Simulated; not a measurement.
# O6Bi2Sr2, r2SCAN: a self-consistent calculation at fixed positions

Program: an electronic-structure code (development build), plane waves with its own PAW datasets. The cell is a crystal's, with a point defect. It was generated, and needn't be a real material.

## Input

Lengths are in Å, energies in eV and positions fractional. Keys for the starting density, mixing and convergence are left out.

```yaml
crystal:
  lattice:
    - [0.048492, 6.046372, -0.094104]
    - [2.961445, -3.065308, 4.335826]
    - [3.183393, 3.114162, -4.441973]
  atoms:
    - { symbol: O, position: [0.992785, 0.025898, 0.020053] }
    - { symbol: Bi, position: [0.536836, 0.50925, 0.481931] }
    - { symbol: Sr, position: [0.219685, 0.752784, 0.258296] }
    - { symbol: Sr, position: [0.722913, 0.257172, 0.753989] }
    - { symbol: O, position: [0.275044, 0.275858, 0.288099] }
    - { symbol: O, position: [0.209619, 0.761589, 0.754524] }
    - { symbol: Bi, position: [0.777376, 0.77392, 0.769705] }
    - { symbol: O, position: [0.740081, 0.238737, 0.272356] }
    - { symbol: O, position: [0.232472, 0.335655, 0.848178] }
    - { symbol: O, position: [0.782992, 0.717212, 0.156087] }
kpoints:
  mp_grid: { grid: [4, 4, 4], shift: [0.5, 0.0, 0.5] }
magnetization:
  spin_polarized: false
scf:
  occupations: { method: fermi_dirac }
  lower_state_search: "off"
hamiltonian:
  pseudopotentials: { kind: paw }
  xc: r2scan
total_charge: 1
basis:
  ecutwfc: 500
```

## Result

- Free energy: -35339.2296 eV per cell, -3533.9230 eV per atom (its zero depends on the PAW datasets)
- Energy extrapolated to zero smearing: -35339.1527 eV per cell
- Valence electrons: 85
- k-points at the start of the run: 32
- Spin: not polarised

Electrons near each atom are the smooth valence density's integral over a sphere (radii in Å: O 0.95, Bi 1.40, Sr 1.40). The spheres may overlap, only waves up to 11 Å⁻¹ are summed, and the values aren't ionic charges.

| Atom | Electrons |
|---|---|
| O 1 | 5.30 |
| Bi 2 | 13.28 |
| Sr 3 | 7.97 |
| Sr 4 | 7.96 |
| O 5 | 5.57 |
| O 6 | 5.38 |
| Bi 7 | 13.25 |
| O 8 | 5.53 |
| O 9 | 5.41 |
| O 10 | 5.43 |

Long-wave Fourier components of the smooth valence density, as its integral over the cell times exp(-iG·r), in electrons:

| h k l | d, Å | Re | Im |
|---|---|---|---|
| 0 0 1 | 5.102 | -0.55 | 4.03 |
| 1 -1 1 | 5.032 | -2.22 | 7.35 |
| 0 1 0 | 4.928 | -8.68 | 6.17 |
| 1 0 0 | 4.890 | -1.71 | 8.53 |
| 1 0 1 | 4.340 | 7.55 | 1.65 |
| 0 1 -1 | 4.338 | 18.6 | 0.51 |
| 1 -1 0 | 4.275 | 17.2 | -4.21 |
| 1 -1 2 | 3.145 | 11.7 | 4.97 |
| 0 1 1 | 3.071 | 5.44 | 2.16 |
| 1 0 -1 | 3.051 | 18.2 | -1.92 |
| 1 -2 1 | 3.039 | 16.9 | -0.27 |
| 2 -1 1 | 3.022 | 9.23 | 4.10 |
| 1 1 0 | 2.997 | 9.16 | 5.62 |
| 1 0 2 | 2.662 | 2.19 | -4.16 |

This state isn't known to be the ground state.
